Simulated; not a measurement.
# Ba5Dy, a composed functional: a self-consistent calculation at fixed positions

Program: an electronic-structure code (development build), plane waves with its own PAW datasets. The cell is a known structure type with other elements put in, then strained and with its atoms displaced. It was generated, and needn't be a real material.

## Input

Lengths are in Å, energies in eV and positions fractional. Keys for the starting density, mixing and convergence are left out.

```yaml
crystal:
  lattice:
    - [3.383826, 5.916304, 0.070509]
    - [-3.481772, 5.972853, -0.074151]
    - [0.121042, -0.00176, 5.733046]
  atoms:
    - { symbol: Ba, position: [0.333659, 0.338241, 0.998529] }
    - { symbol: Ba, position: [0.659946, 0.681342, 0.000866] }
    - { symbol: Ba, position: [0.488949, 0.493254, 0.478326] }
    - { symbol: Ba, position: [0.510981, 0.009605, 0.495863] }
    - { symbol: Ba, position: [0.993867, 0.510424, 0.48942] }
    - { symbol: Dy, position: [0.99003, 0.992543, 0.002561] }
kpoints:
  mp_grid: { grid: [3, 3, 3], shift: [0.5, 0.5, 0.0] }
magnetization:
  spin_polarized: false
scf:
  occupations: { method: fermi_dirac, width: 0.0354 }
  lower_state_search: "off"
hamiltonian:
  pseudopotentials: { kind: paw }
  xc:
    exchange: { pbe: { weight: 1.0, kappa: 0.939, mu: 0.1428 } }
    correlation: pbesol
basis:
  ecutwfc: 420
```

## Result

- Free energy: -39935.7904 eV per cell, -6655.9651 eV per atom (its zero depends on the PAW datasets)
- Energy extrapolated to zero smearing: -39935.6548 eV per cell
- Valence electrons: 70
- k-points at the start of the run: 14
- Spin: not polarised

Electrons near each atom are the smooth valence density's integral over a sphere (radii in Å: Ba 1.40, Dy 1.40). The spheres may overlap, only waves up to 11 Å⁻¹ are summed, and the values aren't ionic charges.

| Atom | Electrons |
|---|---|
| Ba 1 | 7.54 |
| Ba 2 | 7.52 |
| Ba 3 | 7.56 |
| Ba 4 | 7.56 |
| Ba 5 | 7.56 |
| Dy 6 | 17.78 |

Long-wave Fourier components of the smooth valence density, as its integral over the cell times exp(-iG·r), in electrons:

| h k l | d, Å | Re | Im |
|---|---|---|---|
| 0 1 0 | 5.985 | 3.00 | 0.97 |
| 1 1 0 | 5.944 | 2.43 | 4.22 |
| 1 0 0 | 5.900 | 2.36 | 1.20 |
| 0 0 1 | 5.729 | 10.0 | -1.90 |
| 0 1 -1 | 4.217 | 15.5 | 0.53 |
| 1 0 1 | 4.187 | 15.1 | 0.93 |
| 1 1 -1 | 4.125 | 15.0 | 0.94 |
| 1 1 1 | 4.125 | 15.1 | 0.00 |
| 0 1 1 | 4.064 | 15.4 | 1.91 |
| 1 0 -1 | 4.038 | 14.8 | 0.39 |
| 1 2 0 | 3.456 | 18.3 | 1.00 |
| 1 -1 0 | 3.430 | 18.3 | 0.62 |
| 2 1 0 | 3.407 | 17.9 | 0.51 |
| 1 -1 1 | 2.999 | 22.5 | 0.61 |

This state isn't known to be the ground state.
